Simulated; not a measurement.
# Si4Ta4Ir4, PBE: a self-consistent calculation at fixed positions

Program: an electronic-structure code (development build), plane waves with its own PAW datasets. The cell is strained, with displaced atoms. It was generated, and needn't be a real material.

## Input

Lengths are in Å, energies in eV and positions fractional. Keys for the starting density, mixing and convergence are left out.

```yaml
crystal:
  lattice:
    - [6.551757, 0.007436, -0.145342]
    - [0.004413, 3.830201, 0.005626]
    - [-0.165538, 0.010798, 7.354493]
  atoms:
    - { symbol: Si, position: [0.733967, 0.257769, 0.372836] }
    - { symbol: Si, position: [0.76124, 0.749308, 0.881909] }
    - { symbol: Si, position: [0.221809, 0.253118, 0.118498] }
    - { symbol: Si, position: [0.273935, 0.765586, 0.611737] }
    - { symbol: Ta, position: [0.967396, 0.255281, 0.671968] }
    - { symbol: Ta, position: [0.521937, 0.73844, 0.177684] }
    - { symbol: Ta, position: [0.478949, 0.259153, 0.831416] }
    - { symbol: Ta, position: [0.031695, 0.75316, 0.331084] }
    - { symbol: Ir, position: [0.353595, 0.258938, 0.437515] }
    - { symbol: Ir, position: [0.144557, 0.763808, 0.940449] }
    - { symbol: Ir, position: [0.850742, 0.25158, 0.064291] }
    - { symbol: Ir, position: [0.655492, 0.742127, 0.569944] }
kpoints:
  mp_grid: { grid: [3, 5, 3], shift: [0.5, 0.5, 0.0] }
magnetization:
  spin_polarized: false
scf:
  occupations: { method: gaussian, width: 0.2123 }
hamiltonian:
  pseudopotentials: { kind: paw }
  xc: pbe
basis:
  ecutwfc: 420
```

## Result

- Free energy: -90022.5815 eV per cell, -7501.8818 eV per atom (its zero depends on the PAW datasets)
- Energy extrapolated to zero smearing: -90022.5414 eV per cell
- Valence electrons: 136
- k-points at the start of the run: 23
- Spin: not polarised

Electrons near each atom are the smooth valence density's integral over a sphere (radii in Å: Si 1.40, Ta 1.40, Ir 1.40). The spheres may overlap, only waves up to 11 Å⁻¹ are summed, and the values aren't ionic charges.

| Atom | Electrons |
|---|---|
| Si 1 | 4.08 |
| Si 2 | 4.21 |
| Si 3 | 4.20 |
| Si 4 | 4.09 |
| Ta 5 | 11.08 |
| Ta 6 | 11.11 |
| Ta 7 | 11.10 |
| Ta 8 | 11.14 |
| Ir 9 | 16.31 |
| Ir 10 | 16.27 |
| Ir 11 | 16.34 |
| Ir 12 | 16.29 |

Long-wave Fourier components of the smooth valence density, as the integral over the cell of the density times exp(-iG·r), in electrons:

| h k l | d, Å | Re | Im |
|---|---|---|---|
| 0 0 1 | 7.349 | 0.03 | -0.20 |
| 1 0 0 | 6.547 | 0.37 | 0.95 |
| 1 0 -1 | 5.001 | 14.5 | 0.16 |
| 1 0 1 | 4.783 | 10.7 | -0.07 |
| 0 1 0 | 3.830 | -1.52 | -0.03 |
| 0 0 2 | 3.675 | 15.5 | -0.54 |
| 0 1 1 | 3.401 | 6.20 | 0.03 |
| 0 1 -1 | 3.392 | -3.43 | -0.64 |
| 1 1 0 | 3.309 | 2.69 | -0.54 |
| 1 -1 0 | 3.303 | 1.40 | -1.65 |
| 2 0 0 | 3.273 | 8.95 | 0.05 |
| 1 0 -2 | 3.267 | -22.4 | -0.60 |
| 1 0 2 | 3.145 | 24.4 | -1.45 |
| 2 0 -1 | 3.041 | -5.72 | -0.64 |

This state isn't known to be the ground state.
